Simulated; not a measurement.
# O4Ag4Rb4, r2SCAN: a self-consistent calculation at fixed positions

Program: an electronic-structure code (development build), plane waves with its own PAW datasets. The cell is strained, with displaced atoms. It was generated, and needn't be a real material.

## Input

Lengths are in Å, energies in eV and positions fractional. Keys for the starting density, mixing and convergence are left out.

```yaml
crystal:
  lattice:
    - [0.032394, -0.180239, 5.693354]
    - [5.242974, -5.296681, 3.031813]
    - [5.035876, 5.121976, -2.975403]
  atoms:
    - { symbol: O, position: [0.253821, 0.783909, 0.808069] }
    - { symbol: O, position: [0.994043, 0.774532, 0.203915] }
    - { symbol: O, position: [0.254371, 0.221771, 0.195881] }
    - { symbol: O, position: [0.528129, 0.190756, 0.780696] }
    - { symbol: Ag, position: [0.103226, 0.516768, 0.212847] }
    - { symbol: Ag, position: [0.357331, 0.225256, 0.501035] }
    - { symbol: Ag, position: [0.350124, 0.500425, 0.755899] }
    - { symbol: Ag, position: [0.081913, 0.815827, 0.515428] }
    - { symbol: Rb, position: [0.775552, 0.162512, 0.195145] }
    - { symbol: Rb, position: [0.087893, 0.167932, 0.823807] }
    - { symbol: Rb, position: [0.790583, 0.815604, 0.788309] }
    - { symbol: Rb, position: [0.413926, 0.816551, 0.158647] }
kpoints:
  mp_grid: { grid: [4, 3, 3], shift: [0.0, 0.5, 0.0] }
magnetization:
  spin_polarized: false
scf:
  occupations: { method: fermi_dirac }
  lower_state_search: "off"
hamiltonian:
  pseudopotentials: { kind: paw }
  xc: r2scan
basis:
  ecutwfc: 500
```

## Result

- Free energy: -45800.4698 eV per cell, -3816.7058 eV per atom (its zero depends on the PAW datasets)
- Energy extrapolated to zero smearing: -45800.4698 eV per cell
- Valence electrons: 136
- k-points at the start of the run: 19
- Spin: not polarised

Electrons near each atom are the smooth valence density's integral over a sphere (radii in Å: O 0.95, Ag 1.40, Rb 1.40). The spheres may overlap, only waves up to 11 Å⁻¹ are summed, and the values aren't ionic charges.

| Atom | Electrons |
|---|---|
| O 1 | 5.62 |
| O 2 | 5.62 |
| O 3 | 5.55 |
| O 4 | 5.58 |
| Ag 5 | 18.26 |
| Ag 6 | 18.17 |
| Ag 7 | 18.04 |
| Ag 8 | 18.06 |
| Rb 9 | 7.49 |
| Rb 10 | 7.50 |
| Rb 11 | 7.53 |
| Rb 12 | 7.52 |

Long-wave Fourier components of the smooth valence density, as the integral over the cell of the density times exp(-iG·r), in electrons:

| h k l | d, Å | Re | Im |
|---|---|---|---|
| 0 1 0 | 7.370 | -5.95 | 1.69 |
| 0 0 1 | 7.127 | -11.4 | 2.96 |
| 0 1 1 | 5.137 | -7.88 | 4.10 |
| 0 1 -1 | 5.109 | -6.70 | 1.10 |
| 1 1 -1 | 5.104 | 4.10 | -36.9 |
| 1 1 0 | 4.995 | -2.48 | 44.3 |
| 1 0 -1 | 4.954 | -4.40 | 35.8 |
| 1 0 0 | 4.842 | 9.66 | -47.2 |
| 1 2 -1 | 3.705 | 1.80 | -7.42 |
| 0 2 0 | 3.685 | -25.2 | 0.09 |
| 1 2 0 | 3.668 | 2.64 | 8.89 |
| 1 1 -2 | 3.626 | -5.60 | -14.5 |
| 1 0 -2 | 3.576 | 3.40 | 7.26 |
| 0 0 2 | 3.563 | -28.8 | -10.3 |

This state isn't known to be the ground state.
